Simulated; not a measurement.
# H8Na2Ga2, revPBE: a self-consistent calculation at fixed positions

Program: an electronic-structure code (development build), plane waves with its own PAW datasets. The cell is a slab in vacuum. It was generated, and needn't be a real material.

## Input

Lengths are in Å, energies in eV and positions fractional. Keys for the starting density, mixing and convergence are left out.

```yaml
crystal:
  lattice:
    - [6.978226, 0.0, 0.0]
    - [0.115655, 4.450577, 0.0]
    - [0.0, 0.0, 20.4327474]
  atoms:
    - { symbol: H, position: [0.73823, 0.217422, 0.4314505] }
    - { symbol: H, position: [0.243088, 0.889093, 0.56658729] }
    - { symbol: H, position: [0.266009, 0.186764, 0.42295556] }
    - { symbol: H, position: [0.703368, 0.870208, 0.57465915] }
    - { symbol: H, position: [0.568806, 0.691124, 0.46850341] }
    - { symbol: H, position: [0.041144, 0.309096, 0.54046144] }
    - { symbol: H, position: [0.370649, 0.383437, 0.54679583] }
    - { symbol: H, position: [0.939321, 0.724208, 0.45125899] }
    - { symbol: Na, position: [0.709874, 0.406726, 0.53736874] }
    - { symbol: Na, position: [0.241339, 0.652393, 0.45921507] }
    - { symbol: Ga, position: [0.731658, 0.839832, 0.41599888] }
    - { symbol: Ga, position: [0.187295, 0.198335, 0.58400112] }
kpoints:
  mp_grid: { grid: [3, 4, 1], shift: [0.5, 0.0, 0.0] }
magnetization:
  spin_polarized: false
scf:
  occupations: { method: fermi_dirac, width: 0.0215 }
  lower_state_search: "off"
hamiltonian:
  pseudopotentials: { kind: paw }
  xc: revpbe
efield:
  axis: 3
  dipole_correction: true
  amplitude: 0.27
basis:
  ecutwfc: 420
```

## Result

- Free energy: -10672.9899 eV per cell, -889.4158 eV per atom (its zero depends on the PAW datasets)
- Energy extrapolated to zero smearing: -10672.9899 eV per cell
- Valence electrons: 52
- k-points at the start of the run: 7
- Spin: not polarised

Electrons near each atom are the smooth valence density's integral over a sphere (radii in Å: H 0.66, Na 1.40, Ga 1.40). The spheres may overlap, only waves up to 11 Å⁻¹ are summed, and the values aren't ionic charges.

| Atom | Electrons |
|---|---|
| H 1 | 0.63 |
| H 2 | 0.73 |
| H 3 | 0.56 |
| H 4 | 0.55 |
| H 5 | 0.64 |
| H 6 | 0.76 |
| H 7 | 0.65 |
| H 8 | 0.66 |
| Na 9 | 8.25 |
| Na 10 | 8.25 |
| Ga 11 | 11.98 |
| Ga 12 | 12.40 |

Long-wave Fourier components of the smooth valence density, as the integral over the cell of the density times exp(-iG·r), in electrons:

| h k l | d, Å | Re | Im |
|---|---|---|---|
| 0 0 1 | 20.433 | -47.0 | -0.24 |
| 0 0 2 | 10.216 | 33.5 | 0.36 |
| 1 0 0 | 6.976 | 1.37 | 0.32 |
| 0 0 3 | 6.811 | -15.6 | -0.34 |
| 1 0 1 | 6.602 | 6.60 | 1.91 |
| 1 0 -1 | 6.602 | -8.63 | -2.46 |
| 1 0 2 | 5.761 | -12.1 | -3.43 |
| 1 0 -2 | 5.761 | 12.3 | 3.76 |
| 0 0 4 | 5.108 | -1.79 | 0.20 |
| 1 0 3 | 4.873 | 13.0 | 3.65 |
| 1 0 -3 | 4.873 | -10.7 | -3.80 |
| 0 1 0 | 4.451 | -1.00 | 0.65 |
| 0 1 1 | 4.349 | 13.4 | -2.10 |
| 0 1 -1 | 4.349 | -9.25 | 0.58 |

This state isn't known to be the ground state.
